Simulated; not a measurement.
# H8Hf4, a composed functional: a self-consistent calculation at fixed positions

Program: an electronic-structure code (development build), plane waves with its own PAW datasets. The cell is a known structure type with other elements put in, at an estimated volume. It was generated, and needn't be a real material.

## Input

Lengths are in Å, energies in eV and positions fractional. Keys for the starting density, mixing and convergence are left out.

```yaml
crystal:
  lattice:
    - [5.869211, 0.0, 0.0]
    - [0.0, 3.601718, 0.0]
    - [0.0, 0.0, 6.79038]
  atoms:
    - { symbol: H, position: [0.043, 0.25, 0.174] }
    - { symbol: H, position: [0.457, 0.75, 0.674] }
    - { symbol: H, position: [0.543, 0.25, 0.326] }
    - { symbol: H, position: [0.957, 0.75, 0.826] }
    - { symbol: Hf, position: [0.26029, 0.25, 0.88863] }
    - { symbol: Hf, position: [0.23971, 0.75, 0.38863] }
    - { symbol: Hf, position: [0.76029, 0.25, 0.61137] }
    - { symbol: Hf, position: [0.73971, 0.75, 0.11137] }
    - { symbol: H, position: [0.646, 0.25, 0.9135] }
    - { symbol: H, position: [0.854, 0.75, 0.4135] }
    - { symbol: H, position: [0.146, 0.25, 0.5865] }
    - { symbol: H, position: [0.354, 0.75, 0.0865] }
kpoints:
  mp_grid: { grid: [3, 5, 3], shift: [0.0, 0.0, 0.5] }
magnetization:
  spin_polarized: false
scf:
  occupations: { method: fermi_dirac }
  lower_state_search: "off"
hamiltonian:
  pseudopotentials: { kind: paw }
  xc: { exchange: { slater: 0.59, rpw86: 0.41 }, correlation: lyp }
basis:
  ecutwfc: 420
```

## Result

- Free energy: -62302.8057 eV per cell, -5191.9005 eV per atom (its zero depends on the PAW datasets)
- Energy extrapolated to zero smearing: -62302.7085 eV per cell
- Valence electrons: 112
- k-points at the start of the run: 12
- Spin: not polarised

Electrons near each atom are the smooth valence density's integral over a sphere (radii in Å: H 0.66, Hf 1.40). The spheres may overlap, only waves up to 11 Å⁻¹ are summed, and the values aren't ionic charges.

| Atom | Electrons |
|---|---|
| H 1 | 0.57 |
| H 2 | 0.57 |
| H 3 | 0.57 |
| H 4 | 0.57 |
| Hf 5 | 23.71 |
| Hf 6 | 23.71 |
| Hf 7 | 23.71 |
| Hf 8 | 23.71 |
| H 9 | 0.64 |
| H 10 | 0.64 |
| H 11 | 0.64 |
| H 12 | 0.64 |

Long-wave Fourier components of the smooth valence density, as the integral over the cell of the density times exp(-iG·r), in electrons:

| h k l | d, Å | Re | Im |
|---|---|---|---|
| 1 0 1 | 4.440 | -4.35 | 0.00 |
| 1 0 -1 | 4.440 | -4.35 | 0.00 |
| 0 0 2 | 3.395 | 12.4 | 0.00 |
| 0 1 1 | 3.182 | 45.3 | 0.00 |
| 0 1 -1 | 3.182 | -45.3 | 0.00 |
| 1 0 2 | 2.939 | 64.6 | 0.00 |
| 1 0 -2 | 2.939 | -64.6 | 0.00 |
| 2 0 0 | 2.935 | -65.9 | 0.00 |
| 1 1 1 | 2.797 | -48.8 | 0.00 |
| 1 1 -1 | 2.797 | -48.8 | 0.00 |
| 1 -1 1 | 2.797 | 48.8 | 0.00 |
| 1 -1 -1 | 2.797 | 48.8 | 0.00 |
| 2 0 1 | 2.694 | -5.23 | 0.00 |
| 2 0 -1 | 2.694 | 5.23 | 0.00 |

This state isn't known to be the ground state.
